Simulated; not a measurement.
# Te2Re2O2, HSE06: a self-consistent calculation at fixed positions

Program: an electronic-structure code (development build), plane waves with its own PAW datasets. The cell is a known structure type with other elements put in, at an estimated volume. It was generated, and needn't be a real material.

## Input

Lengths are in Å, energies in eV and positions fractional. Keys for the starting density, mixing and convergence are left out.

```yaml
crystal:
  lattice:
    - [3.798456, 0.0, 0.0]
    - [0.0, 3.798456, 0.0]
    - [0.0, 0.0, 7.10175]
  atoms:
    - { symbol: Te, position: [0.0, 0.5, 0.635] }
    - { symbol: Te, position: [0.5, 0.0, 0.365] }
    - { symbol: Re, position: [0.0, 0.5, 0.17], spin: 2.0 }
    - { symbol: Re, position: [0.5, 0.0, 0.83], spin: -2.0 }
    - { symbol: O, position: [0.0, 0.0, 0.0] }
    - { symbol: O, position: [0.5, 0.5, 0.0] }
kpoints:
  mp_grid: { grid: [5, 5, 3], shift: [0, 0, 0] }
magnetization:
  spin_polarized: true
scf:
  occupations: { method: fermi_dirac }
hamiltonian:
  pseudopotentials: { kind: paw }
  xc: hse06
basis:
  ecutwfc: 420
```

## Result

- Free energy: -36834.0263 eV per cell, -6139.0044 eV per atom (its zero depends on the PAW datasets)
- Energy extrapolated to zero smearing: -36834.0048 eV per cell
- Valence electrons: 74
- k-points at the start of the run: 12
- Spin: collinear
- Total spin moment of the cell: about 5.7 μB

Electrons near each atom are the smooth valence density's integral over a sphere (radii in Å: Te 1.40, Re 1.40, O 0.95). The spheres may overlap, only waves up to 11 Å⁻¹ are summed, and the values aren't ionic charges. The spin moments are the program's own, from other spheres that don't overlap.

| Atom | Electrons | Spin moment, μB |
|---|---|---|
| Te 1 | 14.08 | -0.18 |
| Te 2 | 14.08 | -0.18 |
| Re 3 | 13.18 | 1.99 |
| Re 4 | 13.18 | 1.99 |
| O 5 | 5.64 | 0.01 |
| O 6 | 5.64 | 0.01 |

Long-wave Fourier components of the smooth valence density, as its integral over the cell times exp(-iG·r), in electrons:

| h k l | d, Å | Re | Im |
|---|---|---|---|
| 0 0 1 | 7.102 | 5.21 | 0.00 |
| 0 0 2 | 3.551 | -3.33 | 0.00 |
| 0 1 1 | 3.349 | 0.00 | 0.49 |
| 0 1 -1 | 3.349 | 0.00 | -0.49 |
| 1 0 1 | 3.349 | 0.00 | -0.49 |
| 1 0 -1 | 3.349 | 0.00 | 0.49 |
| 1 1 0 | 2.686 | -23.0 | 0.00 |
| 1 -1 0 | 2.686 | -23.0 | 0.00 |
| 0 1 2 | 2.594 | 0.00 | 27.7 |
| 0 1 -2 | 2.594 | 0.00 | -27.7 |
| 1 0 2 | 2.594 | 0.00 | -27.7 |
| 1 0 -2 | 2.594 | 0.00 | 27.7 |
| 1 1 1 | 2.512 | 11.9 | 0.00 |
| 1 1 -1 | 2.512 | 11.9 | 0.00 |

This state isn't known to be the ground state.
